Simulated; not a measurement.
# Lu2As2O8, PBE with spin-orbit coupling: a self-consistent calculation at fixed positions

Program: an electronic-structure code (development build), plane waves with its own PAW datasets. The cell is a known structure type with other elements put in, then strained and with its atoms displaced. It was generated, and needn't be a real material.

## Input

Lengths are in Å, energies in eV and positions fractional. Keys for the starting density, mixing and convergence are left out.

```yaml
crystal:
  lattice:
    - [-3.609165, 3.59306, 3.185717]
    - [3.409912, -3.552529, 2.916342]
    - [3.526584, 3.469948, -3.140184]
  atoms:
    - { symbol: Lu, position: [0.876548, 0.146082, 0.759849] }
    - { symbol: Lu, position: [0.136569, 0.898764, 0.261099] }
    - { symbol: As, position: [0.600283, 0.373469, 0.255051] }
    - { symbol: As, position: [0.371641, 0.616161, 0.762873] }
    - { symbol: O, position: [0.291906, 0.218081, 0.0868] }
    - { symbol: O, position: [0.203826, 0.640944, 0.933589] }
    - { symbol: O, position: [0.60493, 0.161968, 0.421536] }
    - { symbol: O, position: [0.185487, 0.264021, 0.568761] }
    - { symbol: O, position: [0.722044, 0.787201, 0.908828] }
    - { symbol: O, position: [0.843481, 0.79663, 0.457631] }
    - { symbol: O, position: [0.374049, 0.80844, 0.605109] }
    - { symbol: O, position: [0.804959, 0.356284, 0.072527] }
kpoints:
  mp_grid: { grid: [4, 4, 4], shift: [0.0, 0.5, 0.5] }
magnetization:
  noncollinear: true
  spin_orbit: true
scf:
  occupations: { method: fermi_dirac }
hamiltonian:
  pseudopotentials: { kind: paw_fr }
  xc: pbe
basis:
  ecutwfc: 420
```

## Result

- Free energy: -43755.3797 eV per cell, -3646.2816 eV per atom (its zero depends on the PAW datasets)
- Energy extrapolated to zero smearing: -43755.3797 eV per cell
- Valence electrons: 128
- k-points at the start of the run: 32
- Spin: spinor wavefunctions, with every site's spin moment under 0.01 μB

Electrons near each atom are the smooth valence density's integral over a sphere (radii in Å: Lu 1.40, As 1.40, O 0.95). The spheres may overlap, only waves up to 11 Å⁻¹ are summed, and the values aren't ionic charges.

| Atom | Electrons |
|---|---|
| Lu 1 | 23.11 |
| Lu 2 | 23.00 |
| As 3 | 16.78 |
| As 4 | 17.99 |
| O 5 | 6.17 |
| O 6 | 5.91 |
| O 7 | 5.79 |
| O 8 | 5.99 |
| O 9 | 5.87 |
| O 10 | 5.70 |
| O 11 | 5.90 |
| O 12 | 5.70 |

Long-wave Fourier components of the smooth valence density, as its integral over the cell times exp(-iG·r), in electrons:

| h k l | d, Å | Re | Im |
|---|---|---|---|
| 1 -1 0 | 5.002 | 0.71 | 1.46 |
| 0 0 1 | 4.888 | 0.19 | 1.61 |
| 1 0 -1 | 4.728 | 11.0 | -1.18 |
| 1 0 0 | 4.640 | 8.34 | -3.68 |
| 0 1 -1 | 4.586 | -11.3 | 4.00 |
| 0 1 0 | 4.434 | 13.1 | -4.40 |
| 1 -1 1 | 3.531 | -67.2 | -1.57 |
| 1 -1 -1 | 3.462 | 62.8 | 7.40 |
| 1 1 -1 | 3.046 | -0.56 | -2.32 |
| 2 -1 -1 | 2.865 | -2.88 | -1.75 |
| 2 -1 0 | 2.863 | -3.78 | 0.97 |
| 1 0 -2 | 2.809 | 3.30 | 1.27 |
| 0 1 -2 | 2.796 | 1.48 | 0.45 |
| 1 -2 1 | 2.770 | 0.70 | -4.08 |

This state isn't known to be the ground state.
